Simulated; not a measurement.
# GeCu2ZnS4, r2SCAN: a self-consistent calculation at fixed positions

Program: an electronic-structure code (development build), plane waves with its own PAW datasets. The cell is a crystal's, with a point defect. It was generated, and needn't be a real material.

## Input

Lengths are in Å, energies in eV and positions fractional. Keys for the starting density, mixing and convergence are left out.

```yaml
crystal:
  lattice:
    - [-0.00486, 5.506392, 0.011631]
    - [5.610808, -0.00486, -0.099312]
    - [2.900736, 2.739316, -5.322694]
  atoms:
    - { symbol: Ge, position: [0.266024, 0.801061, 0.462828] }
    - { symbol: Cu, position: [0.821013, 0.257822, 0.465938] }
    - { symbol: Cu, position: [0.566879, 0.482988, 0.990546] }
    - { symbol: Zn, position: [0.986204, 0.986727, 0.001258] }
    - { symbol: S, position: [0.376709, 0.436909, 0.721638] }
    - { symbol: S, position: [0.689225, 0.161645, 0.240945] }
    - { symbol: S, position: [0.912204, 0.893101, 0.728473] }
    - { symbol: S, position: [0.085527, 0.612293, 0.254723] }
kpoints:
  mp_grid: { grid: [4, 4, 4], shift: [0.5, 0.0, 0.0] }
magnetization:
  spin_polarized: false
scf:
  occupations: { method: fermi_dirac }
  lower_state_search: "off"
hamiltonian:
  pseudopotentials: { kind: paw }
  xc: r2scan
basis:
  ecutwfc: 500
```

## Result

- Free energy: -24516.8596 eV per cell, -3064.6074 eV per atom (its zero depends on the PAW datasets)
- Energy extrapolated to zero smearing: -24516.8434 eV per cell
- Valence electrons: 88
- k-points at the start of the run: 32
- Spin: not polarised

Electrons near each atom are the smooth valence density's integral over a sphere (radii in Å: Ge 1.40, Cu 1.40, Zn 1.40, S 1.32). The spheres may overlap, only waves up to 11 Å⁻¹ are summed, and the values aren't ionic charges.

| Atom | Electrons |
|---|---|
| Ge 1 | 12.89 |
| Cu 2 | 19.14 |
| Cu 3 | 18.51 |
| Zn 4 | 11.41 |
| S 5 | 5.31 |
| S 6 | 5.51 |
| S 7 | 5.51 |
| S 8 | 5.60 |

Long-wave Fourier components of the smooth valence density, as its integral over the cell times exp(-iG·r), in electrons:

| h k l | d, Å | Re | Im |
|---|---|---|---|
| 0 0 1 | 5.276 | -2.22 | -5.55 |
| 0 1 1 | 5.028 | -11.9 | 3.06 |
| 1 0 0 | 4.890 | 3.54 | 12.4 |
| 0 1 0 | 4.880 | -5.64 | -6.61 |
| 1 0 1 | 4.873 | -8.68 | 0.87 |
| 1 -1 0 | 3.932 | -2.11 | -3.27 |
| 1 1 1 | 3.926 | -1.65 | 4.65 |
| 1 -1 -1 | 3.197 | 43.0 | -28.3 |
| 1 1 2 | 3.184 | 47.0 | -13.2 |
| 1 1 0 | 3.116 | 47.3 | -4.07 |
| 1 -1 1 | 3.111 | 43.3 | 5.50 |
| 0 1 2 | 3.030 | -1.24 | -6.97 |
| 1 0 -1 | 2.970 | -11.9 | 6.15 |
| 1 0 2 | 2.959 | -3.43 | 10.2 |

This state isn't known to be the ground state.
